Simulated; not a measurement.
# Ni2S2Pt, PBE: a self-consistent calculation at fixed positions

Program: an electronic-structure code (development build), plane waves with its own PAW datasets. The cell is a known structure type with other elements put in, then strained and with its atoms displaced. It was generated, and needn't be a real material.

## Input

Lengths are in Å, energies in eV and positions fractional. Keys for the starting density, mixing and convergence are left out.

```yaml
crystal:
  lattice:
    - [0.069154, 3.609049, 0.035441]
    - [3.601811, 0.069154, -0.031824]
    - [1.889068, 1.779426, -5.985847]
  atoms:
    - { symbol: Ni, position: [0.774037, 0.250084, 0.492416] }
    - { symbol: Ni, position: [0.255267, 0.744192, 0.502752] }
    - { symbol: S, position: [0.349594, 0.369994, 0.279717] }
    - { symbol: S, position: [0.626251, 0.640121, 0.72284] }
    - { symbol: Pt, position: [0.014571, 0.989605, 0.996006] }
kpoints:
  mp_grid: { grid: [5, 5, 3], shift: [0.0, 0.0, 0.0] }
magnetization:
  spin_polarized: false
scf:
  occupations: { method: fermi_dirac }
  lower_state_search: "off"
hamiltonian:
  pseudopotentials: { kind: paw }
  xc: pbe
basis:
  ecutwfc: 420
```

## Result

- Free energy: -26005.2913 eV per cell, -5201.0583 eV per atom (its zero depends on the PAW datasets)
- Energy extrapolated to zero smearing: -26005.1921 eV per cell
- Valence electrons: 66
- k-points at the start of the run: 38
- Spin: not polarised

Electrons near each atom are the smooth valence density's integral over a sphere (radii in Å: Ni 1.38, S 1.32, Pt 1.40). The spheres may overlap, only waves up to 11 Å⁻¹ are summed, and the values aren't ionic charges.

| Atom | Electrons |
|---|---|
| Ni 1 | 18.17 |
| Ni 2 | 18.17 |
| S 3 | 5.51 |
| S 4 | 5.45 |
| Pt 5 | 16.52 |

Long-wave Fourier components of the smooth valence density, as its integral over the cell times exp(-iG·r), in electrons:

| h k l | d, Å | Re | Im |
|---|---|---|---|
| 0 0 1 | 5.986 | -19.1 | -0.10 |
| 1 0 0 | 3.473 | 9.82 | -1.59 |
| 0 1 1 | 3.465 | 7.85 | 1.25 |
| 1 0 1 | 3.434 | 7.39 | -1.02 |
| 0 1 0 | 3.430 | 7.46 | 0.92 |
| 0 0 2 | 2.993 | 33.2 | 1.45 |
| 1 0 -1 | 2.703 | 11.0 | -0.59 |
| 0 1 2 | 2.697 | 14.5 | 1.02 |
| 1 0 2 | 2.649 | 12.9 | -0.18 |
| 0 1 -1 | 2.649 | 14.3 | 0.31 |
| 1 1 1 | 2.598 | -11.9 | 1.62 |
| 1 -1 0 | 2.500 | -12.1 | 1.68 |
| 1 1 0 | 2.385 | 31.7 | -2.02 |
| 1 1 2 | 2.382 | 31.6 | -0.88 |

This state isn't known to be the ground state.
